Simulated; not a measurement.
# Bi2Yb6, PBE: a self-consistent calculation at fixed positions

Program: an electronic-structure code (development build), plane waves with its own PAW datasets. The cell is a known structure type with other elements put in, at an estimated volume. It was generated, and needn't be a real material.

## Input

Lengths are in Å, energies in eV and positions fractional. Keys for the starting density, mixing and convergence are left out.

```yaml
crystal:
  lattice:
    - [9.28016023, 0.0, 0.0]
    - [0.0, 4.64008012, 0.0]
    - [0.0, 0.0, 4.64008012]
  atoms:
    - { symbol: Bi, position: [0.0, 0.0, 0.0] }
    - { symbol: Bi, position: [0.5, 0.0, 0.0] }
    - { symbol: Yb, position: [0.0, 0.5, 0.5], spin: 1, spin_axis: [0.0, 0.0, 1.0] }
    - { symbol: Yb, position: [0.5, 0.5, 0.5], spin: 1, spin_axis: [0.0, 0.0, 1.0] }
    - { symbol: Yb, position: [0.25, 0.0, 0.5], spin: 1, spin_axis: [0.0, 0.0, 1.0] }
    - { symbol: Yb, position: [0.75, 0.0, 0.5], spin: 1, spin_axis: [0.0, 0.0, 1.0] }
    - { symbol: Yb, position: [0.25, 0.5, 0.0], spin: 1, spin_axis: [0.0, 0.0, 1.0] }
    - { symbol: Yb, position: [0.75, 0.5, 0.0], spin: 1, spin_axis: [0.0, 0.0, 1.0] }
kpoints:
  mp_grid: { grid: [2, 4, 4], shift: [0.5, 0.5, 0.5] }
magnetization:
  noncollinear: true
  spin_orbit: false
scf:
  occupations: { method: fermi_dirac, width: 0.0917 }
hamiltonian:
  pseudopotentials: { kind: paw }
  xc: pbe
basis:
  ecutwfc: 420
```

## Result

- Free energy: -107565.7905 eV per cell, -13445.7238 eV per atom (its zero depends on the PAW datasets)
- Energy extrapolated to zero smearing: -107565.6847 eV per cell
- Valence electrons: 174
- k-points at the start of the run: 3
- Spin: spinor wavefunctions, with every site's spin moment under 0.01 μB

Electrons near each atom are the smooth valence density's integral over a sphere (radii in Å: Bi 1.40, Yb 1.40). The spheres may overlap, only waves up to 11 Å⁻¹ are summed, and the values aren't ionic charges.

| Atom | Electrons |
|---|---|
| Bi 1 | 13.07 |
| Bi 2 | 13.07 |
| Yb 3 | 22.20 |
| Yb 4 | 22.20 |
| Yb 5 | 22.20 |
| Yb 6 | 22.20 |
| Yb 7 | 22.20 |
| Yb 8 | 22.20 |

Long-wave Fourier components of the smooth valence density, as its integral over the cell times exp(-iG·r), in electrons:

| h k l | d, Å | Re | Im |
|---|---|---|---|
| 0 0 1 | 4.640 | -17.7 | 0.00 |
| 0 1 0 | 4.640 | -17.7 | 0.00 |
| 2 0 0 | 4.640 | -17.7 | 0.00 |
| 0 1 1 | 3.281 | -17.0 | 0.00 |
| 0 1 -1 | 3.281 | -17.0 | 0.00 |
| 2 0 1 | 3.281 | -17.0 | 0.00 |
| 2 0 -1 | 3.281 | -17.0 | 0.00 |
| 2 1 0 | 3.281 | -17.0 | 0.00 |
| 2 -1 0 | 3.281 | -17.0 | 0.00 |
| 2 1 1 | 2.679 | 105 | 0.00 |
| 2 1 -1 | 2.679 | 105 | 0.00 |
| 2 -1 1 | 2.679 | 105 | 0.00 |
| 2 -1 -1 | 2.679 | 105 | 0.00 |
| 0 0 2 | 2.320 | 93.6 | 0.00 |

This state isn't known to be the ground state.
